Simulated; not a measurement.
# Br12O4, PBE: a self-consistent calculation at fixed positions

Program: an electronic-structure code (development build), plane waves with its own PAW datasets. The cell is a known structure type with other elements put in, then strained and with its atoms displaced. It was generated, and needn't be a real material.

## Input

Lengths are in Å, energies in eV and positions fractional. Keys for the starting density, mixing and convergence are left out.

```yaml
crystal:
  lattice:
    - [6.406398, 0.027482, -0.112994]
    - [0.047601, 11.052224, -0.024751]
    - [-0.103828, -0.013131, 5.879123]
  atoms:
    - { symbol: Br, position: [0.613926, 0.604266, 0.258984] }
    - { symbol: Br, position: [0.451381, 0.41327, 0.759268] }
    - { symbol: Br, position: [0.601907, 0.945616, 0.247304] }
    - { symbol: Br, position: [0.364225, 0.123108, 0.727387] }
    - { symbol: Br, position: [0.567603, 0.243023, 0.277234] }
    - { symbol: Br, position: [0.463673, 0.765827, 0.770919] }
    - { symbol: Br, position: [0.993527, 0.258237, 0.743004] }
    - { symbol: Br, position: [0.056022, 0.731216, 0.30303] }
    - { symbol: O, position: [0.170886, 0.271833, 0.02327] }
    - { symbol: O, position: [0.725395, 0.715659, 0.552738] }
    - { symbol: O, position: [0.257129, 0.249726, 0.521923] }
    - { symbol: O, position: [0.77601, 0.766527, 0.936746] }
    - { symbol: Br, position: [0.082373, 0.416495, 0.257706] }
    - { symbol: Br, position: [0.924688, 0.583756, 0.724068] }
    - { symbol: Br, position: [0.153875, 0.103549, 0.256504] }
    - { symbol: Br, position: [0.877219, 0.907461, 0.729823] }
kpoints:
  mp_grid: { grid: [3, 2, 3], shift: [0.5, 0.0, 0.5] }
magnetization:
  spin_polarized: false
scf:
  occupations: { method: fermi_dirac }
  lower_state_search: "off"
hamiltonian:
  pseudopotentials: { kind: paw }
  xc: pbe
basis:
  ecutwfc: 420
```

## Result

- Free energy: -35644.8570 eV per cell, -2227.8036 eV per atom (its zero depends on the PAW datasets)
- Energy extrapolated to zero smearing: -35644.5575 eV per cell
- Valence electrons: 108
- k-points at the start of the run: 10
- Spin: not polarised

Electrons near each atom are the smooth valence density's integral over a sphere (radii in Å: Br 1.40, O 0.95). The spheres may overlap, only waves up to 11 Å⁻¹ are summed, and the values aren't ionic charges.

| Atom | Electrons |
|---|---|
| Br 1 | 5.80 |
| Br 2 | 5.82 |
| Br 3 | 5.81 |
| Br 4 | 6.03 |
| Br 5 | 5.81 |
| Br 6 | 5.81 |
| Br 7 | 5.98 |
| Br 8 | 5.80 |
| O 9 | 5.36 |
| O 10 | 5.31 |
| O 11 | 5.39 |
| O 12 | 5.29 |
| Br 13 | 5.82 |
| Br 14 | 5.80 |
| Br 15 | 5.84 |
| Br 16 | 5.86 |

Long-wave Fourier components of the smooth valence density, as its integral over the cell times exp(-iG·r), in electrons:

| h k l | d, Å | Re | Im |
|---|---|---|---|
| 0 1 0 | 11.052 | -2.21 | -2.25 |
| 1 0 0 | 6.403 | 1.77 | 0.14 |
| 0 0 1 | 5.876 | -5.08 | 3.56 |
| 1 1 0 | 5.561 | -32.3 | -2.20 |
| 0 2 0 | 5.526 | -24.6 | -2.26 |
| 1 -1 0 | 5.520 | 25.9 | -0.01 |
| 0 1 -1 | 5.198 | 4.74 | 0.70 |
| 0 1 1 | 5.179 | -2.96 | -1.13 |
| 1 0 -1 | 4.408 | 4.64 | 0.12 |
| 1 0 1 | 4.255 | -1.21 | 0.65 |
| 1 2 0 | 4.201 | -3.76 | 3.11 |
| 1 -2 0 | 4.166 | -0.76 | 2.09 |
| 1 1 -1 | 4.107 | -0.47 | 0.90 |
| 1 -1 -1 | 4.081 | 0.75 | -1.91 |

This state isn't known to be the ground state.
